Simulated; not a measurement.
# Sb3Ti2Cu, r2SCAN: a self-consistent calculation at fixed positions

Program: an electronic-structure code (development build), plane waves with its own PAW datasets. The cell is a crystal's, with a point defect. It was generated, and needn't be a real material.

## Input

Lengths are in Å, energies in eV and positions fractional. Keys for the starting density, mixing and convergence are left out.

```yaml
crystal:
  lattice:
    - [3.825512, 0.043507, 0.023673]
    - [0.043507, 3.755893, -0.074442]
    - [0.052153, -0.164003, 8.363882]
  atoms:
    - { symbol: Sb, position: [0.092965, 0.525906, 0.377811] }
    - { symbol: Sb, position: [0.462444, 0.02652, 0.615472] }
    - { symbol: Sb, position: [0.963653, 0.570511, 0.74419] }
    - { symbol: Ti, position: [0.414523, 0.995979, 0.272605] }
    - { symbol: Ti, position: [0.512839, 0.471, 0.027763] }
    - { symbol: Cu, position: [0.004926, 0.02958, 0.006668] }
kpoints:
  mp_grid: { grid: [5, 5, 2], shift: [0.0, 0.0, 0.0] }
magnetization:
  spin_polarized: false
scf:
  occupations: { method: fermi_dirac }
  lower_state_search: "off"
hamiltonian:
  pseudopotentials: { kind: paw }
  xc: r2scan
basis:
  ecutwfc: 500
```

## Result

- Free energy: -31134.5968 eV per cell, -5189.0995 eV per atom (its zero depends on the PAW datasets)
- Energy extrapolated to zero smearing: -31134.5111 eV per cell
- Valence electrons: 88
- k-points at the start of the run: 26
- Spin: not polarised

Electrons near each atom are the smooth valence density's integral over a sphere (radii in Å: Sb 1.40, Ti 1.40, Cu 1.40). The spheres may overlap, only waves up to 11 Å⁻¹ are summed, and the values aren't ionic charges.

| Atom | Electrons |
|---|---|
| Sb 1 | 13.44 |
| Sb 2 | 13.25 |
| Sb 3 | 13.27 |
| Ti 4 | 11.19 |
| Ti 5 | 10.72 |
| Cu 6 | 18.62 |

Long-wave Fourier components of the smooth valence density, as its integral over the cell times exp(-iG·r), in electrons:

| h k l | d, Å | Re | Im |
|---|---|---|---|
| 0 0 1 | 8.358 | 6.87 | -0.38 |
| 0 0 2 | 4.179 | 6.76 | -2.69 |
| 1 0 0 | 3.825 | 8.88 | -10.2 |
| 0 1 0 | 3.753 | 6.47 | 0.15 |
| 1 0 1 | 3.495 | 0.69 | 11.6 |
| 0 1 -1 | 3.475 | 8.60 | -1.48 |
| 1 0 -1 | 3.461 | 18.0 | 1.18 |
| 0 1 1 | 3.374 | 4.25 | -7.25 |
| 0 1 -2 | 2.849 | 12.5 | 5.25 |
| 1 0 2 | 2.840 | 8.46 | 15.5 |
| 1 0 -2 | 2.803 | 0.47 | -12.7 |
| 0 0 3 | 2.786 | 34.0 | -6.75 |
| 0 1 2 | 2.739 | 6.04 | -20.1 |
| 1 1 0 | 2.711 | -7.57 | 0.73 |

This state isn't known to be the ground state.
